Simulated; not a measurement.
# Ge2Pd2Ce2, PBE: a self-consistent calculation at fixed positions

Program: an electronic-structure code (development build), plane waves with its own PAW datasets. The cell is a known structure type with other elements put in, at an estimated volume. It was generated, and needn't be a real material.

## Input

Lengths are in Å, energies in eV and positions fractional. Keys for the starting density, mixing and convergence are left out.

```yaml
crystal:
  lattice:
    - [2.194656, 3.801252, 0.0]
    - [-2.194656, 3.801252, 0.0]
    - [0.0, 0.0, 7.809693]
  atoms:
    - { symbol: Ge, position: [0.3333, 0.3334, 0.2289] }
    - { symbol: Ge, position: [0.6666, 0.6667, 0.7289] }
    - { symbol: Pd, position: [0.3333, 0.3334, 0.77] }
    - { symbol: Pd, position: [0.6666, 0.6667, 0.27] }
    - { symbol: Ce, position: [0.0, 0.0, 0.0042] }
    - { symbol: Ce, position: [0.0, 0.0, 0.5042] }
kpoints:
  mp_grid: { grid: [5, 5, 3], shift: [0.0, 0.0, 0.5] }
magnetization:
  spin_polarized: false
scf:
  occupations: { method: fermi_dirac }
  lower_state_search: "off"
hamiltonian:
  pseudopotentials: { kind: paw }
  xc: pbe
basis:
  ecutwfc: 420
```

## Result

- Free energy: -35692.3050 eV per cell, -5948.7175 eV per atom (its zero depends on the PAW datasets)
- Energy extrapolated to zero smearing: -35692.1604 eV per cell
- Valence electrons: 88
- k-points at the start of the run: 24
- Spin: not polarised

Electrons near each atom are the smooth valence density's integral over a sphere (radii in Å: Ge 1.40, Pd 1.40, Ce 1.40). The spheres may overlap, only waves up to 11 Å⁻¹ are summed, and the values aren't ionic charges.

| Atom | Electrons |
|---|---|
| Ge 1 | 13.12 |
| Ge 2 | 13.12 |
| Pd 3 | 17.43 |
| Pd 4 | 17.43 |
| Ce 5 | 9.30 |
| Ce 6 | 9.30 |

Long-wave Fourier components of the smooth valence density, as the integral over the cell of the density times exp(-iG·r), in electrons:

| h k l | d, Å | Re | Im |
|---|---|---|---|
| 0 0 2 | 3.905 | -35.0 | 0.31 |
| 1 0 0 | 3.801 | -11.9 | -0.01 |
| 0 1 0 | 3.801 | -11.9 | 0.01 |
| 1 1 0 | 3.801 | -11.9 | 0.00 |
| 0 1 1 | 3.418 | 4.12 | -5.20 |
| 0 1 -1 | 3.418 | -4.13 | -5.20 |
| 1 0 1 | 3.418 | 4.13 | -5.20 |
| 1 0 -1 | 3.418 | -4.12 | -5.20 |
| 1 1 1 | 3.418 | -4.13 | 5.20 |
| 1 1 -1 | 3.418 | 4.13 | 5.20 |
| 1 0 2 | 2.724 | 26.7 | -0.64 |
| 1 0 -2 | 2.724 | 26.7 | 0.65 |
| 0 1 2 | 2.724 | 26.7 | -0.65 |
| 0 1 -2 | 2.724 | 26.7 | 0.64 |

This state isn't known to be the ground state. Spin polarisation was switched off, and a magnetic state may lie much lower.
